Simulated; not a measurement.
# K2La2Ti2O8, PBE: a self-consistent calculation at fixed positions

Program: an electronic-structure code (development build), plane waves with its own PAW datasets. The cell is strained, with displaced atoms. It was generated, and needn't be a real material.

## Input

Lengths are in Å, energies in eV and positions fractional. Keys for the starting density, mixing and convergence are left out.

```yaml
crystal:
  lattice:
    - [3.863774, 0.006434, 0.00754]
    - [0.006434, 3.839027, -0.042655]
    - [0.026439, -0.149559, 13.483834]
  atoms:
    - { symbol: K, position: [0.239133, 0.25224, 0.59831] }
    - { symbol: K, position: [0.70497, 0.718847, 0.402791] }
    - { symbol: La, position: [0.221966, 0.336815, 0.908245] }
    - { symbol: La, position: [0.719751, 0.74918, 0.11608] }
    - { symbol: Ti, position: [0.742018, 0.774698, 0.753199] }
    - { symbol: Ti, position: [0.281694, 0.2809, 0.269145] }
    - { symbol: O, position: [0.750744, 0.287546, 0.78128] }
    - { symbol: O, position: [0.244514, 0.712157, 0.773704] }
    - { symbol: O, position: [0.235801, 0.745405, 0.22739] }
    - { symbol: O, position: [0.716272, 0.246923, 0.225757] }
    - { symbol: O, position: [0.299331, 0.247609, 0.399568] }
    - { symbol: O, position: [0.742912, 0.749993, 0.603357] }
    - { symbol: O, position: [0.2688, 0.220054, 0.068098] }
    - { symbol: O, position: [0.731449, 0.793643, 0.934637] }
kpoints:
  mp_grid: { grid: [5, 5, 2], shift: [0.5, 0.0, 0.5] }
magnetization:
  spin_polarized: false
scf:
  occupations: { method: fermi_dirac }
  lower_state_search: "off"
hamiltonian:
  pseudopotentials: { kind: paw }
  xc: pbe
basis:
  ecutwfc: 420
```

## Result

- Free energy: -25134.2993 eV per cell, -1795.3071 eV per atom (its zero depends on the PAW datasets)
- Energy extrapolated to zero smearing: -25134.2988 eV per cell
- Valence electrons: 112
- k-points at the start of the run: 25
- Spin: not polarised

Electrons near each atom are the smooth valence density's integral over a sphere (radii in Å: K 1.40, La 1.40, Ti 1.40, O 0.95). The spheres may overlap, only waves up to 11 Å⁻¹ are summed, and the values aren't ionic charges.

| Atom | Electrons |
|---|---|
| K 1 | 7.91 |
| K 2 | 7.95 |
| La 3 | 8.32 |
| La 4 | 8.28 |
| Ti 5 | 11.65 |
| Ti 6 | 12.30 |
| O 7 | 5.74 |
| O 8 | 5.75 |
| O 9 | 5.76 |
| O 10 | 5.80 |
| O 11 | 5.68 |
| O 12 | 5.56 |
| O 13 | 5.64 |
| O 14 | 5.61 |

Long-wave Fourier components of the smooth valence density, as its integral over the cell times exp(-iG·r), in electrons:

| h k l | d, Å | Re | Im |
|---|---|---|---|
| 0 0 1 | 13.481 | 6.15 | -1.08 |
| 0 0 2 | 6.741 | -21.7 | 2.44 |
| 0 0 3 | 4.494 | -1.45 | 0.90 |
| 1 0 0 | 3.864 | -6.97 | 0.03 |
| 0 1 0 | 3.838 | -4.62 | 0.63 |
| 1 0 1 | 3.718 | -11.6 | 6.20 |
| 0 1 -1 | 3.713 | 13.8 | 1.29 |
| 1 0 -1 | 3.710 | 14.7 | -4.34 |
| 0 1 1 | 3.670 | -12.8 | 0.79 |
| 0 0 4 | 3.370 | 4.19 | -2.12 |
| 0 1 -2 | 3.368 | 0.27 | 2.30 |
| 1 0 2 | 3.358 | 2.69 | -2.85 |
| 1 0 -2 | 3.346 | -0.95 | 0.06 |
| 0 1 2 | 3.304 | 4.81 | -5.46 |

This state isn't known to be the ground state.
